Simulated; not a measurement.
# HoSi2Os2, PBE +U: a self-consistent calculation at fixed positions

Program: an electronic-structure code (development build), plane waves with its own PAW datasets. The cell is a known structure type with other elements put in, at an estimated volume. It was generated, and needn't be a real material.

## Input

Lengths are in Å, energies in eV and positions fractional. Keys for the starting density, mixing and convergence are left out.

```yaml
crystal:
  lattice:
    - [0.0, 4.179289, 0.0]
    - [4.179289, 0.0, 0.0]
    - [2.089644, 2.089644, -4.887513]
  atoms:
    - { symbol: Ho, position: [0.0, 0.0, 0.0], spin: 4.0 }
    - { symbol: Si, position: [0.3726, 0.3726, 0.2548] }
    - { symbol: Si, position: [0.6274, 0.6274, 0.7452] }
    - { symbol: Os, position: [0.75, 0.25, 0.5], spin: 2.0 }
    - { symbol: Os, position: [0.25, 0.75, 0.5], spin: 2.0 }
kpoints:
  mp_grid: { grid: [5, 5, 4], shift: [0.5, 0.5, 0.5] }
magnetization:
  spin_polarized: true
scf:
  occupations: { method: fermi_dirac, width: 0.0146 }
hamiltonian:
  pseudopotentials: { kind: paw }
  xc: pbe
  hubbard:
    sites: [{ species: Ho, l: f, u_eff: 5.75 }]
    projectors: all-electron-ortho-atomic
basis:
  ecutwfc: 420
```

## Result

- Free energy: -35362.7893 eV per cell, -7072.5579 eV per atom (its zero depends on the PAW datasets)
- Energy extrapolated to zero smearing: -35362.7881 eV per cell
- Valence electrons: 61
- k-points at the start of the run: 50 (the crystal's symmetry wasn't imposed)
- Spin: collinear
- Total spin moment of the cell: about 4.0 μB

Electrons near each atom are the smooth valence density's integral over a sphere (radii in Å: Ho 1.40, Si 1.40, Os 1.40). The spheres may overlap, only waves up to 11 Å⁻¹ are summed, and the values aren't ionic charges. The spin moments are the program's own, from other spheres that don't overlap.

| Atom | Electrons | Spin moment, μB |
|---|---|---|
| Ho 1 | 18.72 | 4.04 |
| Si 2 | 4.04 | 0.00 |
| Si 3 | 4.04 | 0.00 |
| Os 4 | 15.09 | -0.06 |
| Os 5 | 15.09 | -0.06 |

Eigenvalues of the Hubbard occupation matrices (spin up; spin down):

- Ho 1 4f: 1.00 1.00 1.00 1.00 1.00 1.00 1.00; 0.01 0.01 0.01 0.01 1.00 1.00 1.00

Long-wave Fourier components of the smooth valence density, as its integral over the cell times exp(-iG·r), in electrons:

| h k l | d, Å | Re | Im |
|---|---|---|---|
| 0 0 1 | 4.888 | -8.63 | 0.00 |
| 0 1 0 | 3.843 | 12.9 | 0.00 |
| 1 0 0 | 3.843 | 12.9 | 0.00 |
| 0 1 1 | 3.843 | 12.9 | 0.00 |
| 1 0 1 | 3.843 | 12.9 | 0.00 |
| 1 -1 0 | 2.955 | -2.64 | 0.00 |
| 1 1 1 | 2.955 | -2.63 | 0.00 |
| 0 1 -1 | 2.570 | 12.8 | 0.00 |
| 1 0 -1 | 2.570 | 12.8 | 0.00 |
| 0 1 2 | 2.570 | 12.8 | 0.00 |
| 1 0 2 | 2.570 | 12.8 | 0.00 |
| 1 1 0 | 2.529 | 26.5 | 0.00 |
| 1 -1 1 | 2.529 | 26.4 | 0.00 |
| 1 -1 -1 | 2.529 | 26.4 | 0.00 |

This state isn't known to be the ground state. An open f shell has many self-consistent states, and a run often ends in a higher one.
